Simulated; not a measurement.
# GaAlF5, r2SCAN: a self-consistent calculation at fixed positions

Program: an electronic-structure code (development build), plane waves with its own PAW datasets. The cell is a known structure type with other elements put in, then strained and with its atoms displaced. It was generated, and needn't be a real material.

## Input

Lengths are in Å, energies in eV and positions fractional. Keys for the starting density, mixing and convergence are left out.

```yaml
crystal:
  lattice:
    - [0.119874, 0.149141, 3.717627]
    - [3.840448, -3.191855, 1.852894]
    - [3.659648, 3.119535, -1.606988]
  atoms:
    - { symbol: Ga, position: [0.999633, 0.000411, 0.000327] }
    - { symbol: Al, position: [0.998441, 0.502543, 0.496654] }
    - { symbol: F, position: [0.997377, 0.741753, 0.736317] }
    - { symbol: F, position: [0.002614, 0.261369, 0.257427] }
    - { symbol: F, position: [0.497804, 0.500603, 0.502143] }
    - { symbol: F, position: [0.702649, 0.792885, 0.207575] }
    - { symbol: F, position: [0.290357, 0.205676, 0.792175] }
kpoints:
  mp_grid: { grid: [5, 4, 4], shift: [0.0, 0.0, 0.0] }
magnetization:
  spin_polarized: false
scf:
  occupations: { method: fermi_dirac, width: 0.0388 }
  lower_state_search: "off"
hamiltonian:
  pseudopotentials: { kind: paw }
  xc: r2scan
basis:
  ecutwfc: 500
```

## Result

- Free energy: -8385.9265 eV per cell, -1197.9895 eV per atom (its zero depends on the PAW datasets)
- Energy extrapolated to zero smearing: -8385.9232 eV per cell
- Valence electrons: 51
- k-points at the start of the run: 42
- Spin: not polarised

Electrons near each atom are the smooth valence density's integral over a sphere (radii in Å: Ga 1.40, Al 1.40, F 0.96). The spheres may overlap, only waves up to 11 Å⁻¹ are summed, and the values aren't ionic charges.

| Atom | Electrons |
|---|---|
| Ga 1 | 11.90 |
| Al 2 | 3.95 |
| F 3 | 6.80 |
| F 4 | 6.80 |
| F 5 | 6.83 |
| F 6 | 6.75 |
| F 7 | 6.74 |

Long-wave Fourier components of the smooth valence density, as its integral over the cell times exp(-iG·r), in electrons:

| h k l | d, Å | Re | Im |
|---|---|---|---|
| 0 1 0 | 4.940 | 5.74 | 0.05 |
| 0 0 1 | 4.829 | 5.56 | 0.03 |
| 0 1 1 | 3.743 | 16.6 | -0.20 |
| 1 1 0 | 3.410 | 2.19 | -0.23 |
| 1 0 0 | 3.329 | 12.5 | -0.12 |
| 1 0 -1 | 3.235 | 2.54 | -0.03 |
| 0 1 -1 | 3.222 | 17.0 | -0.34 |
| 1 1 -1 | 3.104 | 12.2 | -0.53 |
| 1 1 1 | 2.549 | -9.13 | -0.17 |
| 1 2 0 | 2.471 | -8.98 | 0.05 |
| 0 2 0 | 2.470 | -4.93 | 0.03 |
| 1 -1 -1 | 2.431 | -8.95 | -0.04 |
| 1 0 1 | 2.420 | 20.2 | 0.17 |
| 0 0 2 | 2.415 | -4.88 | -0.54 |

This state isn't known to be the ground state.
